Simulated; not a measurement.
# Cr6Co2, PBEsol with spin-orbit coupling: a self-consistent calculation at fixed positions

Program: an electronic-structure code (development build), plane waves with its own PAW datasets. The cell is a known structure type with other elements put in, at an estimated volume. It was generated, and needn't be a real material.

## Input

Lengths are in Å, energies in eV and positions fractional. Keys for the starting density, mixing and convergence are left out.

```yaml
crystal:
  lattice:
    - [3.56618074, 3.56618074, 0.0]
    - [0.0, 3.56618074, 3.25950602]
    - [3.56618074, 0.0, 3.25950602]
  atoms:
    - { symbol: Cr, position: [0.0, 0.5, 0.0], spin: 3, spin_axis: [0.73813, 0.0, 0.67466] }
    - { symbol: Cr, position: [0.5, 0.0, 0.5], spin: 3, spin_axis: [0.73813, 0.0, 0.67466] }
    - { symbol: Cr, position: [0.0, 0.0, 0.5], spin: 3, spin_axis: [0.73813, 0.0, 0.67466] }
    - { symbol: Cr, position: [0.5, 0.5, 0.0], spin: 3, spin_axis: [0.73813, 0.0, 0.67466] }
    - { symbol: Co, position: [0.0, 0.0, 0.0], spin: 3, spin_axis: [0.73813, 0.0, 0.67466] }
    - { symbol: Co, position: [0.5, 0.5, 0.5], spin: 3, spin_axis: [0.73813, 0.0, 0.67466] }
    - { symbol: Cr, position: [0.0, 0.5, 0.5], spin: 3, spin_axis: [0.73813, 0.0, 0.67466] }
    - { symbol: Cr, position: [0.5, 0.0, 0.0], spin: 3, spin_axis: [0.73813, 0.0, 0.67466] }
kpoints:
  mp_grid: { grid: [5, 5, 5], shift: [0.0, 0.5, 0.5] }
magnetization:
  noncollinear: true
  spin_orbit: true
scf:
  occupations: { method: fermi_dirac, width: 0.0714 }
hamiltonian:
  pseudopotentials: { kind: paw_fr }
  xc: pbesol
basis:
  ecutwfc: 420
```

## Result

- Free energy: -30280.7526 eV per cell, -3785.0941 eV per atom (its zero depends on the PAW datasets)
- Energy extrapolated to zero smearing: -30280.6579 eV per cell
- Valence electrons: 118
- k-points at the start of the run: 39
- Spin: spinor wavefunctions, with every site's spin moment under 0.01 μB

Electrons near each atom are the smooth valence density's integral over a sphere (radii in Å: Cr 1.40, Co 1.39). The spheres may overlap, only waves up to 11 Å⁻¹ are summed, and the values aren't ionic charges.

| Atom | Electrons |
|---|---|
| Cr 1 | 14.25 |
| Cr 2 | 14.25 |
| Cr 3 | 14.25 |
| Cr 4 | 14.25 |
| Co 5 | 17.59 |
| Co 6 | 17.59 |
| Cr 7 | 14.33 |
| Cr 8 | 14.33 |

Long-wave Fourier components of the smooth valence density, as its integral over the cell times exp(-iG·r), in electrons:

| h k l | d, Å | Re | Im |
|---|---|---|---|
| 1 0 1 | 3.566 | 6.41 | 0.00 |
| 1 1 0 | 3.566 | 6.41 | 0.00 |
| 0 1 1 | 3.260 | 6.43 | 0.00 |
| 0 1 -1 | 2.522 | 6.34 | 0.00 |
| 2 1 1 | 2.522 | 6.34 | 0.00 |
| 1 0 -1 | 2.406 | 6.26 | 0.00 |
| 1 1 2 | 2.406 | 6.26 | 0.00 |
| 1 2 1 | 2.406 | 6.26 | 0.00 |
| 1 -1 0 | 2.406 | 6.26 | 0.00 |
| 0 0 2 | 1.994 | 58.1 | 0.00 |
| 0 2 0 | 1.994 | 58.1 | 0.00 |
| 2 0 0 | 1.994 | 58.1 | 0.00 |
| 2 2 2 | 1.994 | 58.1 | 0.00 |
| 2 0 2 | 1.783 | 51.1 | 0.00 |

This state isn't known to be the ground state.
